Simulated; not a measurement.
# Na6Se8Sb2, r2SCAN: a self-consistent calculation at fixed positions

Program: an electronic-structure code (development build), plane waves with its own PAW datasets. The cell is a known structure type with other elements put in, at an estimated volume. It was generated, and needn't be a real material.

## Input

Lengths are in Å, energies in eV and positions fractional. Keys for the starting density, mixing and convergence are left out.

```yaml
crystal:
  lattice:
    - [7.379607, 0.0, 0.0]
    - [0.0, 7.379607, 0.0]
    - [0.0, 0.0, 7.507625]
  atoms:
    - { symbol: Na, position: [0.0, 0.5, 0.0601] }
    - { symbol: Na, position: [0.5, 0.0, 0.9399] }
    - { symbol: Na, position: [0.5, 0.0, 0.4399] }
    - { symbol: Na, position: [0.0, 0.5, 0.5601] }
    - { symbol: Na, position: [0.0, 0.0, 0.5] }
    - { symbol: Na, position: [0.5, 0.5, 0.0] }
    - { symbol: Se, position: [0.2056, 0.1724, 0.1829] }
    - { symbol: Se, position: [0.1724, 0.7944, 0.8171] }
    - { symbol: Se, position: [0.7944, 0.8276, 0.1829] }
    - { symbol: Se, position: [0.8276, 0.2056, 0.8171] }
    - { symbol: Se, position: [0.7056, 0.3276, 0.3171] }
    - { symbol: Se, position: [0.6724, 0.7056, 0.6829] }
    - { symbol: Se, position: [0.2944, 0.6724, 0.3171] }
    - { symbol: Se, position: [0.3276, 0.2944, 0.6829] }
    - { symbol: Sb, position: [0.0, 0.0, 0.0] }
    - { symbol: Sb, position: [0.5, 0.5, 0.5] }
kpoints:
  mp_grid: { grid: [3, 3, 3], shift: [0.5, 0.5, 0.0] }
magnetization:
  spin_polarized: false
scf:
  occupations: { method: fermi_dirac }
  lower_state_search: "off"
hamiltonian:
  pseudopotentials: { kind: paw }
  xc: r2scan
basis:
  ecutwfc: 500
```

## Result

- Free energy: -65768.7624 eV per cell, -4110.5477 eV per atom (its zero depends on the PAW datasets)
- Energy extrapolated to zero smearing: -65768.7624 eV per cell
- Valence electrons: 212
- k-points at the start of the run: 6
- Spin: not polarised

Electrons near each atom are the smooth valence density's integral over a sphere (radii in Å: Na 1.40, Se 1.40, Sb 1.40). The spheres may overlap, only waves up to 11 Å⁻¹ are summed, and the values aren't ionic charges.

| Atom | Electrons |
|---|---|
| Na 1 | 8.21 |
| Na 2 | 8.21 |
| Na 3 | 8.21 |
| Na 4 | 8.21 |
| Na 5 | 8.19 |
| Na 6 | 8.19 |
| Se 7 | 15.11 |
| Se 8 | 15.11 |
| Se 9 | 15.11 |
| Se 10 | 15.11 |
| Se 11 | 15.11 |
| Se 12 | 15.11 |
| Se 13 | 15.11 |
| Se 14 | 15.11 |
| Sb 15 | 13.35 |
| Sb 16 | 13.35 |

Long-wave Fourier components of the smooth valence density, as the integral over the cell of the density times exp(-iG·r), in electrons:

| h k l | d, Å | Re | Im |
|---|---|---|---|
| 0 1 1 | 5.263 | 25.5 | 0.00 |
| 0 1 -1 | 5.263 | 25.5 | 0.00 |
| 1 0 1 | 5.263 | 25.5 | 0.00 |
| 1 0 -1 | 5.263 | 25.5 | 0.00 |
| 1 1 0 | 5.218 | 22.8 | 0.00 |
| 1 -1 0 | 5.218 | 22.8 | 0.00 |
| 0 0 2 | 3.754 | -10.1 | 0.00 |
| 0 2 0 | 3.690 | -6.09 | 0.00 |
| 2 0 0 | 3.690 | -6.09 | 0.00 |
| 0 1 2 | 3.346 | 0.00 | 12.2 |
| 0 1 -2 | 3.346 | 0.00 | -12.2 |
| 1 0 2 | 3.346 | 0.00 | -12.2 |
| 1 0 -2 | 3.346 | 0.00 | 12.2 |
| 0 2 1 | 3.312 | 0.00 | -12.3 |

This state isn't known to be the ground state.
